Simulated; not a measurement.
# Na4Ag2Sb2, r2SCAN: a self-consistent calculation at fixed positions

Program: an electronic-structure code (development build), plane waves with its own PAW datasets. The cell matches entry 7209348 of the Crystallography Open Database, at 1.029 times its volume per atom.

## Input

Lengths are in Å, energies in eV and positions fractional. Keys for the starting density, mixing and convergence are left out.

```yaml
crystal:
  lattice:
    - [4.690017, 3.988937, 0.0]
    - [4.690017, -3.988937, 0.0]
    - [0.0, 0.0, -5.827694]
  atoms:
    - { symbol: Na, position: [0.6752, 0.9706, 0.75] }
    - { symbol: Na, position: [0.3248, 0.0294, 0.25] }
    - { symbol: Na, position: [0.9706, 0.6752, 0.25] }
    - { symbol: Na, position: [0.0294, 0.3248, 0.75] }
    - { symbol: Ag, position: [0.5, 0.5, 0.0] }
    - { symbol: Ag, position: [0.5, 0.5, 0.5] }
    - { symbol: Sb, position: [0.2127, 0.7873, 0.75] }
    - { symbol: Sb, position: [0.7873, 0.2127, 0.25] }
kpoints:
  mp_grid: { grid: [3, 3, 3], shift: [0.5, 0.5, 0.0] }
magnetization:
  spin_polarized: false
scf:
  occupations: { method: fermi_dirac }
  lower_state_search: "off"
hamiltonian:
  pseudopotentials: { kind: paw }
  xc: r2scan
basis:
  ecutwfc: 500
```

## Result

- Free energy: -34164.1307 eV per cell, -4270.5163 eV per atom (its zero depends on the PAW datasets)
- Energy extrapolated to zero smearing: -34164.1301 eV per cell
- Valence electrons: 104
- k-points at the start of the run: 8
- Spin: not polarised

Electrons near each atom are the smooth valence density's integral over a sphere (radii in Å: Na 1.40, Ag 1.40, Sb 1.40). The spheres may overlap, only waves up to 11 Å⁻¹ are summed, and the values aren't ionic charges.

| Atom | Electrons |
|---|---|
| Na 1 | 8.20 |
| Na 2 | 8.20 |
| Na 3 | 8.20 |
| Na 4 | 8.20 |
| Ag 5 | 18.08 |
| Ag 6 | 18.08 |
| Sb 7 | 13.19 |
| Sb 8 | 13.19 |

Long-wave Fourier components of the smooth valence density, as its integral over the cell times exp(-iG·r), in electrons:

| h k l | d, Å | Re | Im |
|---|---|---|---|
| 0 1 0 | 6.077 | -19.4 | 0.00 |
| 1 0 0 | 6.077 | -19.4 | 0.00 |
| 1 1 0 | 4.690 | 37.0 | 0.00 |
| 0 1 1 | 4.206 | -11.4 | 0.00 |
| 0 1 -1 | 4.206 | 11.4 | 0.00 |
| 1 0 1 | 4.206 | 11.4 | 0.00 |
| 1 0 -1 | 4.206 | -11.4 | 0.00 |
| 1 -1 0 | 3.989 | 1.92 | 0.00 |
| 1 -1 1 | 3.292 | -17.7 | 0.00 |
| 1 -1 -1 | 3.292 | 17.7 | 0.00 |
| 0 2 0 | 3.039 | 14.2 | 0.00 |
| 2 0 0 | 3.039 | 14.2 | 0.00 |
| 0 0 2 | 2.914 | -18.8 | 0.00 |
| 1 2 0 | 2.911 | -36.1 | 0.00 |

This state isn't known to be the ground state.
